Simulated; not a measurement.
# Cd2Ni6As2, PBE: a self-consistent calculation at fixed positions

Program: an electronic-structure code (development build), plane waves with its own PAW datasets. The cell is disordered. It was generated, and needn't be a real material.

## Input

Lengths are in Å, energies in eV and positions fractional. Keys for the starting density, mixing and convergence are left out.

```yaml
crystal:
  lattice:
    - [4.738852, 0.36848, 0.275807]
    - [-0.211697, 5.089949, -0.312119]
    - [1.240395, -0.329078, 5.656239]
  atoms:
    - { symbol: Cd, position: [0.046387, 0.770192, 0.150514] }
    - { symbol: Cd, position: [0.601712, 0.283946, 0.28254] }
    - { symbol: Ni, position: [0.562977, 0.63027, 0.956865] }
    - { symbol: Ni, position: [0.256974, 0.506765, 0.655511] }
    - { symbol: Ni, position: [0.795242, 0.205161, 0.862283] }
    - { symbol: Ni, position: [0.212729, 0.298898, 0.998749] }
    - { symbol: Ni, position: [0.819035, 0.551409, 0.551403] }
    - { symbol: Ni, position: [0.699303, 0.973245, 0.534893] }
    - { symbol: As, position: [0.107327, 0.182509, 0.383166] }
    - { symbol: As, position: [0.212531, 0.958882, 0.671189] }
kpoints:
  mp_grid: { grid: [4, 4, 3], shift: [0.0, 0.0, 0.0] }
magnetization:
  spin_polarized: false
scf:
  occupations: { method: fermi_dirac }
  lower_state_search: "off"
hamiltonian:
  pseudopotentials: { kind: paw }
  xc: pbe
basis:
  ecutwfc: 420
```

## Result

- Free energy: -61254.3564 eV per cell, -6125.4356 eV per atom (its zero depends on the PAW datasets)
- Energy extrapolated to zero smearing: -61254.2119 eV per cell
- Valence electrons: 178
- k-points at the start of the run: 26
- Spin: not polarised

Electrons near each atom are the smooth valence density's integral over a sphere (radii in Å: Cd 1.40, Ni 1.38, As 1.40). The spheres may overlap, only waves up to 11 Å⁻¹ are summed, and the values aren't ionic charges.

| Atom | Electrons |
|---|---|
| Cd 1 | 19.12 |
| Cd 2 | 19.33 |
| Ni 3 | 17.66 |
| Ni 4 | 18.00 |
| Ni 5 | 18.05 |
| Ni 6 | 18.02 |
| Ni 7 | 18.13 |
| Ni 8 | 18.28 |
| As 9 | 15.00 |
| As 10 | 14.60 |

Long-wave Fourier components of the smooth valence density, as its integral over the cell times exp(-iG·r), in electrons:

| h k l | d, Å | Re | Im |
|---|---|---|---|
| 0 0 1 | 5.539 | -7.09 | 10.9 |
| 0 1 0 | 5.052 | -10.9 | -18.7 |
| 1 0 0 | 4.580 | 9.58 | 4.90 |
| 1 0 1 | 4.121 | -1.83 | -15.9 |
| 0 1 -1 | 4.020 | -4.96 | 3.13 |
| 1 1 0 | 3.515 | 9.21 | 7.08 |
| 0 1 1 | 3.499 | -16.8 | -7.39 |
| 1 -1 0 | 3.283 | 10.4 | 2.13 |
| 1 -1 1 | 3.260 | -15.8 | 0.06 |
| 1 0 -1 | 3.136 | -7.14 | -8.10 |
| 1 1 1 | 3.130 | 28.3 | -4.81 |
| 1 1 -1 | 2.828 | 2.61 | -4.34 |
| 0 0 2 | 2.769 | 19.8 | -11.1 |
| 1 0 2 | 2.719 | -24.5 | 0.28 |

This state isn't known to be the ground state.
